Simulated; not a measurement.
# TiTe2, PBE: a self-consistent calculation at fixed positions

Program: an electronic-structure code (development build), plane waves with its own PAW datasets. The cell is strained, with displaced atoms. It was generated, and needn't be a real material.

## Input

Lengths are in Å, energies in eV and positions fractional. Keys for the starting density, mixing and convergence are left out.

```yaml
crystal:
  lattice:
    - [3.814333, -0.014964, -0.003394]
    - [-1.920125, 3.316507, 0.003443]
    - [-0.005839, 0.00347, 6.51401]
  atoms:
    - { symbol: Ti, position: [0.994528, 0.999785, 0.998721] }
    - { symbol: Te, position: [0.662473, 0.327273, 0.265563] }
    - { symbol: Te, position: [0.34001, 0.66609, 0.738242] }
kpoints:
  mp_grid: { grid: [6, 5, 3], shift: [0.5, 0.0, 0.5] }
magnetization:
  spin_polarized: false
scf:
  occupations: { method: fermi_dirac, width: 0.0797 }
  lower_state_search: "off"
hamiltonian:
  pseudopotentials: { kind: paw }
  xc: pbe
basis:
  ecutwfc: 420
```

## Result

- Free energy: -16461.6568 eV per cell, -5487.2189 eV per atom (its zero depends on the PAW datasets)
- Energy extrapolated to zero smearing: -16461.6405 eV per cell
- Valence electrons: 44
- k-points at the start of the run: 45
- Spin: not polarised

Electrons near each atom are the smooth valence density's integral over a sphere (radii in Å: Ti 1.40, Te 1.40). The spheres may overlap, only waves up to 11 Å⁻¹ are summed, and the values aren't ionic charges.

| Atom | Electrons |
|---|---|
| Ti 1 | 10.79 |
| Te 2 | 14.13 |
| Te 3 | 14.15 |

Long-wave Fourier components of the smooth valence density, as its integral over the cell times exp(-iG·r), in electrons:

| h k l | d, Å | Re | Im |
|---|---|---|---|
| 0 0 1 | 6.514 | 8.12 | 0.11 |
| 1 -1 0 | 3.316 | -2.09 | 0.55 |
| 0 1 0 | 3.309 | -2.08 | -0.20 |
| 1 0 0 | 3.293 | -2.97 | 0.35 |
| 0 0 2 | 3.257 | -12.1 | 0.60 |
| 1 -1 -1 | 2.958 | 24.0 | -0.10 |
| 1 -1 1 | 2.953 | -8.24 | 0.93 |
| 0 1 1 | 2.951 | -8.25 | -0.07 |
| 0 1 -1 | 2.949 | 24.0 | 0.51 |
| 1 0 -1 | 2.940 | -7.66 | 0.13 |
| 1 0 1 | 2.938 | 23.5 | -0.02 |
| 1 -1 -2 | 2.326 | 10.5 | 0.06 |
| 0 1 2 | 2.322 | 14.7 | 0.07 |
| 1 -1 2 | 2.321 | 14.7 | -0.19 |

This state isn't known to be the ground state.
